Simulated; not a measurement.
# PSiO4, PBE: a self-consistent calculation at fixed positions

Program: an electronic-structure code (development build), plane waves with its own PAW datasets. The cell is a known structure type with other elements put in, at an estimated volume. It was generated, and needn't be a real material.

## Input

Lengths are in Å, energies in eV and positions fractional. Keys for the starting density, mixing and convergence are left out.

```yaml
crystal:
  lattice:
    - [0.0, 4.495712, 0.0]
    - [4.495712, 0.0, 0.0]
    - [2.247856, 2.247856, -3.445467]
  atoms:
    - { symbol: P, position: [0.0, 0.0, 0.0] }
    - { symbol: Si, position: [0.75, 0.25, 0.5] }
    - { symbol: O, position: [0.391, 0.269, 0.738] }
    - { symbol: O, position: [0.731, 0.129, 0.262] }
    - { symbol: O, position: [0.871, 0.993, 0.738] }
    - { symbol: O, position: [0.007, 0.609, 0.262] }
kpoints:
  mp_grid: { grid: [5, 5, 5], shift: [0.0, 0.0, 0.0] }
magnetization:
  spin_polarized: false
scf:
  occupations: { method: fermi_dirac }
  lower_state_search: "off"
hamiltonian:
  pseudopotentials: { kind: paw }
  xc: pbe
basis:
  ecutwfc: 420
```

## Result

- Free energy: -3659.0863 eV per cell, -609.8477 eV per atom (its zero depends on the PAW datasets)
- Energy extrapolated to zero smearing: -3659.0474 eV per cell
- Valence electrons: 33
- k-points at the start of the run: 21
- Spin: not polarised

Electrons near each atom are the smooth valence density's integral over a sphere (radii in Å: P 1.39, Si 1.40, O 0.95). The spheres may overlap, only waves up to 11 Å⁻¹ are summed, and the values aren't ionic charges.

| Atom | Electrons |
|---|---|
| P 1 | 8.56 |
| Si 2 | 10.08 |
| O 3 | 6.11 |
| O 4 | 6.11 |
| O 5 | 6.11 |
| O 6 | 6.11 |

Long-wave Fourier components of the smooth valence density, as its integral over the cell times exp(-iG·r), in electrons:

| h k l | d, Å | Re | Im |
|---|---|---|---|
| 0 1 0 | 3.765 | 6.22 | -6.78 |
| 0 1 1 | 3.765 | 6.22 | 6.78 |
| 1 0 0 | 3.765 | 6.22 | 6.78 |
| 1 0 1 | 3.765 | 6.22 | -6.78 |
| 0 0 1 | 3.446 | -0.84 | 0.00 |
| 1 1 1 | 3.179 | -0.17 | 0.00 |
| 1 -1 0 | 3.179 | -0.17 | 0.00 |
| 1 1 0 | 2.336 | 1.19 | 11.3 |
| 1 1 2 | 2.336 | 1.19 | -11.3 |
| 1 -1 1 | 2.336 | 1.19 | 11.3 |
| 1 -1 -1 | 2.336 | 1.19 | -11.3 |
| 0 2 1 | 2.248 | -7.17 | 0.00 |
| 2 0 1 | 2.248 | -7.17 | 0.00 |
| 0 1 2 | 2.046 | -2.58 | 2.71 |

This state isn't known to be the ground state.
